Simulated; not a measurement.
# SrGa4, PBE: a self-consistent calculation at fixed positions

Program: an electronic-structure code (development build), plane waves with its own PAW datasets. The cell is a slab in vacuum. It was generated, and needn't be a real material.

## Input

Lengths are in Å, energies in eV and positions fractional. Keys for the starting density, mixing and convergence are left out.

```yaml
crystal:
  lattice:
    - [9.98646, 0.0, 0.0]
    - [-1.027553, -5.97379, 0.0]
    - [0.0, 0.0, 17.97896261]
  atoms:
    - { symbol: Sr, position: [0.811732, 0.093744, 0.49724277] }
    - { symbol: Ga, position: [0.140149, 0.356908, 0.51780068] }
    - { symbol: Ga, position: [0.495547, 0.813164, 0.48675468] }
    - { symbol: Ga, position: [0.659019, 0.528389, 0.47277478] }
    - { symbol: Ga, position: [0.954683, 0.633997, 0.52722523] }
kpoints:
  mp_grid: { grid: [2, 3, 1], shift: [0.0, 0.0, 0.0] }
magnetization:
  spin_polarized: false
scf:
  occupations: { method: fermi_dirac }
hamiltonian:
  pseudopotentials: { kind: paw }
  xc: pbe
efield:
  axis: 3
  dipole_correction: true
basis:
  ecutwfc: 420
```

## Result

- Free energy: -18671.9070 eV per cell, -3734.3814 eV per atom (its zero depends on the PAW datasets)
- Energy extrapolated to zero smearing: -18671.7735 eV per cell
- Valence electrons: 62
- k-points at the start of the run: 4
- Spin: not polarised

Electrons near each atom are the smooth valence density's integral over a sphere (radii in Å: Sr 1.40, Ga 1.40). The spheres may overlap, only waves up to 11 Å⁻¹ are summed, and the values aren't ionic charges.

| Atom | Electrons |
|---|---|
| Sr 1 | 7.94 |
| Ga 2 | 11.58 |
| Ga 3 | 11.64 |
| Ga 4 | 11.73 |
| Ga 5 | 11.70 |

Long-wave Fourier components of the smooth valence density, as its integral over the cell times exp(-iG·r), in electrons:

| h k l | d, Å | Re | Im |
|---|---|---|---|
| 0 0 1 | 17.979 | -60.5 | 0.20 |
| 1 0 0 | 9.842 | 4.04 | 12.3 |
| 0 0 2 | 8.989 | 56.4 | -0.39 |
| 1 0 1 | 8.633 | -1.53 | -6.91 |
| 1 0 -1 | 8.633 | -6.21 | -16.9 |
| 1 0 2 | 6.638 | -1.05 | 1.28 |
| 1 0 -2 | 6.638 | 7.86 | 20.3 |
| 0 0 3 | 5.993 | -50.4 | 0.56 |
| 0 1 0 | 5.974 | -15.7 | 8.21 |
| 0 1 1 | 5.669 | 15.9 | -8.62 |
| 0 1 -1 | 5.669 | 14.6 | -7.37 |
| 1 -1 0 | 5.540 | -0.89 | 9.74 |
| 1 -1 1 | 5.295 | 0.98 | -11.2 |
| 1 -1 -1 | 5.295 | 0.84 | -8.32 |

This state isn't known to be the ground state.
